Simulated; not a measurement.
# Br4Be2, a composed functional: a self-consistent calculation at fixed positions

Program: an electronic-structure code (development build), plane waves with its own PAW datasets. The cell is a known structure type with other elements put in, at an estimated volume. It was generated, and needn't be a real material.

## Input

Lengths are in Å, energies in eV and positions fractional. Keys for the starting density, mixing and convergence are left out.

```yaml
crystal:
  lattice:
    - [0.0, 0.0, 5.477362]
    - [5.53814, 0.0, 0.0]
    - [2.76907, 5.138367, -2.738681]
  atoms:
    - { symbol: Br, position: [0.11171, 0.09529, 0.22342] }
    - { symbol: Br, position: [0.88829, 0.90471, 0.77658] }
    - { symbol: Br, position: [0.38829, 0.31871, 0.77658] }
    - { symbol: Br, position: [0.61171, 0.68129, 0.22342] }
    - { symbol: Be, position: [0.25, 0.0, 0.0] }
    - { symbol: Be, position: [0.75, 0.0, 0.0] }
kpoints:
  mp_grid: { grid: [4, 4, 4], shift: [0.0, 0.0, 0.0] }
magnetization:
  spin_polarized: false
scf:
  occupations: { method: fermi_dirac }
  lower_state_search: "off"
hamiltonian:
  pseudopotentials: { kind: paw }
  xc:
    exchange: { pbe: { weight: 1.0, kappa: 1.068, mu: 0.2599 } }
    correlation: lda
basis:
  ecutwfc: 420
```

## Result

- Free energy: -11594.3045 eV per cell, -1932.3841 eV per atom (its zero depends on the PAW datasets)
- Energy extrapolated to zero smearing: -11594.3045 eV per cell
- Valence electrons: 32
- k-points at the start of the run: 18
- Spin: not polarised

Electrons near each atom are the smooth valence density's integral over a sphere (radii in Å: Br 1.40, Be 1.31). The spheres may overlap, only waves up to 11 Å⁻¹ are summed, and the values aren't ionic charges.

| Atom | Electrons |
|---|---|
| Br 1 | 6.27 |
| Br 2 | 6.27 |
| Br 3 | 6.27 |
| Br 4 | 6.27 |
| Be 5 | 2.51 |
| Be 6 | 2.51 |

Long-wave Fourier components of the smooth valence density, as its integral over the cell times exp(-iG·r), in electrons:

| h k l | d, Å | Re | Im |
|---|---|---|---|
| 0 0 1 | 5.138 | 5.93 | 0.00 |
| 0 1 0 | 4.875 | 6.39 | 0.00 |
| 0 1 1 | 4.875 | 6.39 | 0.00 |
| 1 1 1 | 3.104 | -11.7 | 0.00 |
| 1 1 -1 | 3.104 | 11.7 | 0.00 |
| 1 -1 0 | 3.104 | 11.7 | 0.00 |
| 1 -1 -2 | 3.104 | -11.7 | 0.00 |
| 0 1 2 | 2.913 | -0.64 | 0.00 |
| 0 1 -1 | 2.913 | -0.64 | 0.00 |
| 0 2 1 | 2.769 | -7.35 | 0.00 |
| 2 0 -1 | 2.739 | 8.99 | 0.00 |
| 0 0 2 | 2.569 | -6.91 | 0.00 |
| 0 2 0 | 2.438 | -0.58 | 0.00 |
| 0 2 2 | 2.438 | -0.58 | 0.00 |

This state isn't known to be the ground state.
